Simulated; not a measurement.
# Ba2Au4S4, PBE: a self-consistent calculation at fixed positions

Program: an electronic-structure code (development build), plane waves with its own PAW datasets. The cell is strained, with displaced atoms. It was generated, and needn't be a real material.

## Input

Lengths are in Å, energies in eV and positions fractional. Keys for the starting density, mixing and convergence are left out.

```yaml
crystal:
  lattice:
    - [0.066273, 6.313437, 0.029361]
    - [6.300467, 0.066273, -0.087371]
    - [3.270794, 3.160477, -6.600853]
  atoms:
    - { symbol: Ba, position: [0.405498, 0.577187, 0.765624] }
    - { symbol: Ba, position: [0.63356, 0.373952, 0.263826] }
    - { symbol: Au, position: [8.1e-05, 0.544215, 0.48253] }
    - { symbol: Au, position: [0.549377, 0.995228, 0.969296] }
    - { symbol: Au, position: [0.036294, 0.986135, 0.533662] }
    - { symbol: Au, position: [0.027166, 0.020071, 0.979486] }
    - { symbol: S, position: [0.118413, 0.347928, 0.249434] }
    - { symbol: S, position: [0.343194, 0.130035, 0.784499] }
    - { symbol: S, position: [0.854622, 0.639349, 0.785418] }
    - { symbol: S, position: [0.546258, 0.824347, 0.284995] }
kpoints:
  mp_grid: { grid: [3, 3, 3], shift: [0.5, 0.5, 0.0] }
magnetization:
  spin_polarized: false
scf:
  occupations: { method: fermi_dirac }
  lower_state_search: "off"
hamiltonian:
  pseudopotentials: { kind: paw }
  xc: pbe
basis:
  ecutwfc: 420
```

## Result

- Free energy: -68110.3790 eV per cell, -6811.0379 eV per atom (its zero depends on the PAW datasets)
- Energy extrapolated to zero smearing: -68110.3789 eV per cell
- Valence electrons: 120
- k-points at the start of the run: 14
- Spin: not polarised

Electrons near each atom are the smooth valence density's integral over a sphere (radii in Å: Ba 1.40, Au 1.40, S 1.32). The spheres may overlap, only waves up to 11 Å⁻¹ are summed, and the values aren't ionic charges.

| Atom | Electrons |
|---|---|
| Ba 1 | 7.41 |
| Ba 2 | 7.36 |
| Au 3 | 17.70 |
| Au 4 | 18.01 |
| Au 5 | 18.04 |
| Au 6 | 18.26 |
| S 7 | 5.40 |
| S 8 | 6.46 |
| S 9 | 5.55 |
| S 10 | 5.38 |

Long-wave Fourier components of the smooth valence density, as its integral over the cell times exp(-iG·r), in electrons:

| h k l | d, Å | Re | Im |
|---|---|---|---|
| 0 0 1 | 6.570 | 1.19 | 7.00 |
| 0 1 1 | 5.740 | 23.6 | 2.39 |
| 1 0 0 | 5.711 | 21.7 | -2.30 |
| 1 0 1 | 5.669 | -22.8 | 5.36 |
| 0 1 0 | 5.620 | 21.7 | 3.21 |
| 1 1 1 | 4.506 | -4.56 | 0.82 |
| 1 -1 0 | 4.412 | 4.69 | -4.95 |
| 1 1 2 | 3.738 | 1.95 | -7.37 |
| 1 -1 -1 | 3.707 | -2.46 | 2.64 |
| 1 1 0 | 3.694 | -3.15 | -2.25 |
| 0 1 2 | 3.643 | 31.3 | 3.99 |
| 1 -1 1 | 3.620 | 6.20 | 17.7 |
| 1 0 -1 | 3.615 | -29.8 | 3.18 |
| 1 0 2 | 3.582 | 30.1 | -6.93 |

This state isn't known to be the ground state.
